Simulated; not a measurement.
# CrCaTe6, PBE: a self-consistent calculation at fixed positions

Program: an electronic-structure code (development build), plane waves with its own PAW datasets. The cell is a known structure type with other elements put in, at an estimated volume. It was generated, and needn't be a real material.

## Input

Lengths are in Å, energies in eV and positions fractional. Keys for the starting density, mixing and convergence are left out.

```yaml
crystal:
  lattice:
    - [3.575655, 6.193214, 0.0]
    - [-3.575655, 6.193214, 0.0]
    - [0.0, -4.12881, 6.322624]
  atoms:
    - { symbol: Cr, position: [0.0, 0.0, 0.0] }
    - { symbol: Ca, position: [0.5, 0.5, 0.5] }
    - { symbol: Te, position: [0.22, 0.63, 0.775] }
    - { symbol: Te, position: [0.925, 0.22, 0.775] }
    - { symbol: Te, position: [0.63, 0.925, 0.775] }
    - { symbol: Te, position: [0.78, 0.37, 0.225] }
    - { symbol: Te, position: [0.075, 0.78, 0.225] }
    - { symbol: Te, position: [0.37, 0.075, 0.225] }
kpoints:
  mp_grid: { grid: [3, 3, 3], shift: [0.0, 0.0, 0.5] }
magnetization:
  spin_polarized: false
scf:
  occupations: { method: methfessel_paxton, width: 0.1703 }
  lower_state_search: "off"
hamiltonian:
  pseudopotentials: { kind: paw }
  xc: pbe
basis:
  ecutwfc: 420
```

## Result

- Free energy: -47073.5838 eV per cell, -5884.1980 eV per atom (its zero depends on the PAW datasets)
- Energy extrapolated to zero smearing: -47073.5758 eV per cell
- Valence electrons: 120
- k-points at the start of the run: 6
- Spin: not polarised

Electrons near each atom are the smooth valence density's integral over a sphere (radii in Å: Cr 1.40, Ca 1.40, Te 1.40). The spheres may overlap, only waves up to 11 Å⁻¹ are summed, and the values aren't ionic charges.

| Atom | Electrons |
|---|---|
| Cr 1 | 13.74 |
| Ca 2 | 8.49 |
| Te 3 | 14.01 |
| Te 4 | 14.01 |
| Te 5 | 14.01 |
| Te 6 | 14.01 |
| Te 7 | 14.01 |
| Te 8 | 14.01 |

Long-wave Fourier components of the smooth valence density, as its integral over the cell times exp(-iG·r), in electrons:

| h k l | d, Å | Re | Im |
|---|---|---|---|
| 0 0 1 | 6.323 | 17.3 | 0.00 |
| 1 0 0 | 5.887 | 14.9 | 0.00 |
| 0 1 0 | 5.887 | 14.9 | 0.00 |
| 1 1 -1 | 5.887 | 14.9 | 0.00 |
| 1 0 -1 | 5.186 | 26.5 | 0.00 |
| 1 1 0 | 5.186 | 26.5 | 0.00 |
| 0 1 -1 | 5.186 | 26.5 | 0.00 |
| 0 1 1 | 3.765 | 14.2 | 0.00 |
| 1 0 1 | 3.765 | 14.2 | 0.00 |
| 1 1 -2 | 3.765 | 14.2 | 0.00 |
| 1 -1 0 | 3.576 | -13.2 | 0.00 |
| 2 1 -1 | 3.576 | -13.2 | 0.00 |
| 1 2 -1 | 3.576 | -13.2 | 0.00 |
| 0 1 -2 | 3.235 | -2.29 | 0.00 |

This state isn't known to be the ground state.
